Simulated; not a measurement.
# Nd2Co2Si4, a composed functional: a self-consistent calculation at fixed positions

Program: an electronic-structure code (development build), plane waves with its own PAW datasets. The cell is a known structure type with other elements put in, then strained and with its atoms displaced. It was generated, and needn't be a real material.

## Input

Lengths are in Å, energies in eV and positions fractional. Keys for the starting density, mixing and convergence are left out.

```yaml
crystal:
  lattice:
    - [4.0725, -0.003148, -0.018899]
    - [2.042799, -8.335133, -0.0948]
    - [0.018538, -0.040252, -3.92214]
  atoms:
    - { symbol: Nd, position: [0.094143, 0.796134, 0.774323] }
    - { symbol: Nd, position: [0.88491, 0.196271, 0.285525] }
    - { symbol: Co, position: [0.708516, 0.492211, 0.787643] }
    - { symbol: Co, position: [0.273916, 0.548969, 0.241767] }
    - { symbol: Si, position: [0.45909, 0.057455, 0.72265] }
    - { symbol: Si, position: [0.574589, 0.877688, 0.223477] }
    - { symbol: Si, position: [0.326664, 0.346678, 0.733889] }
    - { symbol: Si, position: [0.709878, 0.630931, 0.211467] }
kpoints:
  mp_grid: { grid: [5, 2, 5], shift: [0.0, 0.5, 0.5] }
magnetization:
  spin_polarized: false
scf:
  occupations: { method: fermi_dirac }
  lower_state_search: "off"
hamiltonian:
  pseudopotentials: { kind: paw }
  xc: { exchange: rpw86, correlation: none }
basis:
  ecutwfc: 420
```

## Result

- Free energy: -27361.8161 eV per cell, -3420.2270 eV per atom (its zero depends on the PAW datasets)
- Energy extrapolated to zero smearing: -27361.3823 eV per cell
- Valence electrons: 78
- k-points at the start of the run: 25
- Spin: not polarised

Electrons near each atom are the smooth valence density's integral over a sphere (radii in Å: Nd 1.40, Co 1.39, Si 1.40). The spheres may overlap, only waves up to 11 Å⁻¹ are summed, and the values aren't ionic charges.

| Atom | Electrons |
|---|---|
| Nd 1 | 11.74 |
| Nd 2 | 11.60 |
| Co 3 | 17.09 |
| Co 4 | 17.12 |
| Si 5 | 3.64 |
| Si 6 | 3.91 |
| Si 7 | 3.64 |
| Si 8 | 4.62 |

Long-wave Fourier components of the smooth valence density, as its integral over the cell times exp(-iG·r), in electrons:

| h k l | d, Å | Re | Im |
|---|---|---|---|
| 0 1 0 | 8.332 | -22.7 | 5.22 |
| 0 2 0 | 4.166 | 12.2 | -7.03 |
| 1 1 0 | 3.957 | 19.2 | 0.22 |
| 1 0 0 | 3.955 | 2.91 | 1.19 |
| 0 0 1 | 3.921 | 3.75 | -0.20 |
| 0 1 1 | 3.576 | -10.0 | 3.69 |
| 0 1 -1 | 3.520 | 1.16 | 3.67 |
| 1 2 0 | 3.287 | -17.0 | 1.87 |
| 1 -1 0 | 3.282 | -3.06 | -0.08 |
| 0 2 1 | 2.885 | -12.1 | 3.26 |
| 0 2 -1 | 2.827 | 18.9 | -0.74 |
| 1 1 1 | 2.805 | 14.4 | -3.56 |
| 1 0 1 | 2.790 | -15.2 | 0.31 |
| 1 0 -1 | 2.779 | 13.1 | 2.16 |

This state isn't known to be the ground state.
